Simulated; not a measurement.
# Gd2Se4Li2, PBE +U: a self-consistent calculation at fixed positions

Program: an electronic-structure code (development build), plane waves with its own PAW datasets. The cell is a known structure type with other elements put in, at an estimated volume. It was generated, and needn't be a real material.

## Input

Lengths are in Å, energies in eV and positions fractional. Keys for the starting density, mixing and convergence are left out.

```yaml
crystal:
  lattice:
    - [2.02462593, 3.50675809, 0.0]
    - [6.07387577, -3.50675809, 0.0]
    - [0.0, -2.3378347, 6.70274419]
  atoms:
    - { symbol: Gd, position: [0.0, 0.0, 0.0] }
    - { symbol: Gd, position: [0.5, 0.5, 0.0] }
    - { symbol: Se, position: [0.3885, 0.8705, 0.777] }
    - { symbol: Se, position: [0.8885, 0.3705, 0.777] }
    - { symbol: Se, position: [0.1115, 0.6295, 0.223] }
    - { symbol: Se, position: [0.6115, 0.1295, 0.223] }
    - { symbol: Li, position: [0.25, 0.25, 0.5] }
    - { symbol: Li, position: [0.75, 0.75, 0.5] }
kpoints:
  mp_grid: { grid: [5, 3, 3], shift: [0.0, 0.5, 0.5] }
magnetization:
  spin_polarized: true
scf:
  occupations: { method: fermi_dirac }
hamiltonian:
  pseudopotentials: { kind: paw }
  xc: pbe
  hubbard:
    projectors: atomic
    sites: [{ species: Gd, l: f, u: 6.42, j: 0.92 }]
total_charge: 1
basis:
  ecutwfc: 420
```

## Result

- Free energy: -40970.1514 eV per cell, -5121.2689 eV per atom (its zero depends on the PAW datasets)
- Energy extrapolated to zero smearing: -40970.0819 eV per cell
- Valence electrons: 105
- k-points at the start of the run: 23 (the crystal's symmetry wasn't imposed)
- Spin: collinear
- Total spin moment of the cell: about 13.6 μB

Electrons near each atom are the smooth valence density's integral over a sphere (radii in Å: Gd 1.40, Se 1.40, Li 1.40). The spheres may overlap, only waves up to 11 Å⁻¹ are summed, and the values aren't ionic charges. The spin moments are the program's own, from other spheres that don't overlap.

| Atom | Electrons | Spin moment, μB |
|---|---|---|
| Gd 1 | 15.72 | 6.98 |
| Gd 2 | 15.72 | 6.98 |
| Se 3 | 15.08 | -0.10 |
| Se 4 | 15.08 | -0.10 |
| Se 5 | 15.08 | -0.10 |
| Se 6 | 15.08 | -0.10 |
| Li 7 | 2.28 | -0.01 |
| Li 8 | 2.28 | -0.01 |

Long-wave Fourier components of the smooth valence density, as its integral over the cell times exp(-iG·r), in electrons:

| h k l | d, Å | Re | Im |
|---|---|---|---|
| 0 0 1 | 6.703 | 36.1 | 0.00 |
| 1 -1 -1 | 3.455 | 16.6 | 0.00 |
| 1 1 0 | 3.455 | 16.6 | 0.00 |
| 0 2 0 | 3.455 | 16.6 | 0.00 |
| 0 0 2 | 3.351 | -17.6 | 0.00 |
| 1 -1 0 | 3.311 | -19.9 | 0.00 |
| 1 1 -1 | 3.311 | -19.9 | 0.00 |
| 0 2 1 | 3.311 | -19.9 | 0.00 |
| 1 -1 -2 | 2.876 | 64.8 | 0.00 |
| 1 1 1 | 2.876 | 64.8 | 0.00 |
| 0 2 -1 | 2.876 | 64.8 | 0.00 |
| 1 -1 1 | 2.643 | 3.84 | 0.00 |
| 1 1 -2 | 2.643 | 3.84 | 0.00 |
| 0 2 2 | 2.643 | 3.84 | 0.00 |

This state isn't known to be the ground state.
